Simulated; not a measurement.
# TmV2, a composed functional: a self-consistent calculation at fixed positions

Program: an electronic-structure code (development build), plane waves with its own PAW datasets. The cell is a known structure type with other elements put in, at an estimated volume. It was generated, and needn't be a real material.

## Input

Lengths are in Å, energies in eV and positions fractional. Keys for the starting density, mixing and convergence are left out.

```yaml
crystal:
  lattice:
    - [2.190786, 3.794552, 0.0]
    - [-2.190786, 3.794552, 0.0]
    - [0.0, 0.0, 3.144749]
  atoms:
    - { symbol: Tm, position: [0.0, 0.0, 0.0] }
    - { symbol: V, position: [0.3333, 0.3334, 0.5] }
    - { symbol: V, position: [0.6666, 0.6667, 0.5] }
kpoints:
  mp_grid: { grid: [5, 5, 6], shift: [0.0, 0.0, 0.0] }
magnetization:
  spin_polarized: false
scf:
  occupations: { method: tetrahedron }
hamiltonian:
  pseudopotentials: { kind: paw }
  xc: { exchange: r2scan, correlation: pbe }
basis:
  ecutwfc: 500
```

## Result

- Free energy: -18750.9383 eV per cell, -6250.3128 eV per atom (its zero depends on the PAW datasets)
- Valence electrons: 49
- k-points at the start of the run: 36
- Spin: not polarised

Electrons near each atom are the smooth valence density's integral over a sphere (radii in Å: Tm 1.40, V 1.40). The spheres may overlap, only waves up to 11 Å⁻¹ are summed, and the values aren't ionic charges.

| Atom | Electrons |
|---|---|
| Tm 1 | 21.17 |
| V 2 | 12.21 |
| V 3 | 12.21 |

Long-wave Fourier components of the smooth valence density, as its integral over the cell times exp(-iG·r), in electrons:

| h k l | d, Å | Re | Im |
|---|---|---|---|
| 1 0 0 | 3.795 | 8.10 | 0.00 |
| 0 1 0 | 3.795 | 8.10 | 0.00 |
| 1 1 0 | 3.795 | 8.12 | 0.00 |
| 0 0 1 | 3.145 | -1.04 | 0.00 |
| 0 1 1 | 2.421 | 20.6 | 0.00 |
| 0 1 -1 | 2.421 | 20.6 | 0.00 |
| 1 0 1 | 2.421 | 20.6 | 0.00 |
| 1 0 -1 | 2.421 | 20.6 | 0.00 |
| 1 1 1 | 2.421 | 20.6 | 0.00 |
| 1 1 -1 | 2.421 | 20.6 | 0.00 |
| 1 -1 0 | 2.191 | 25.0 | 0.01 |
| 2 1 0 | 2.191 | 25.0 | 0.00 |
| 1 2 0 | 2.191 | 25.0 | 0.00 |
| 2 0 0 | 1.897 | 5.78 | 0.00 |

A later search on this cell and these settings reached a state 2.4 meV per atom lower, so the state above isn't the ground state.
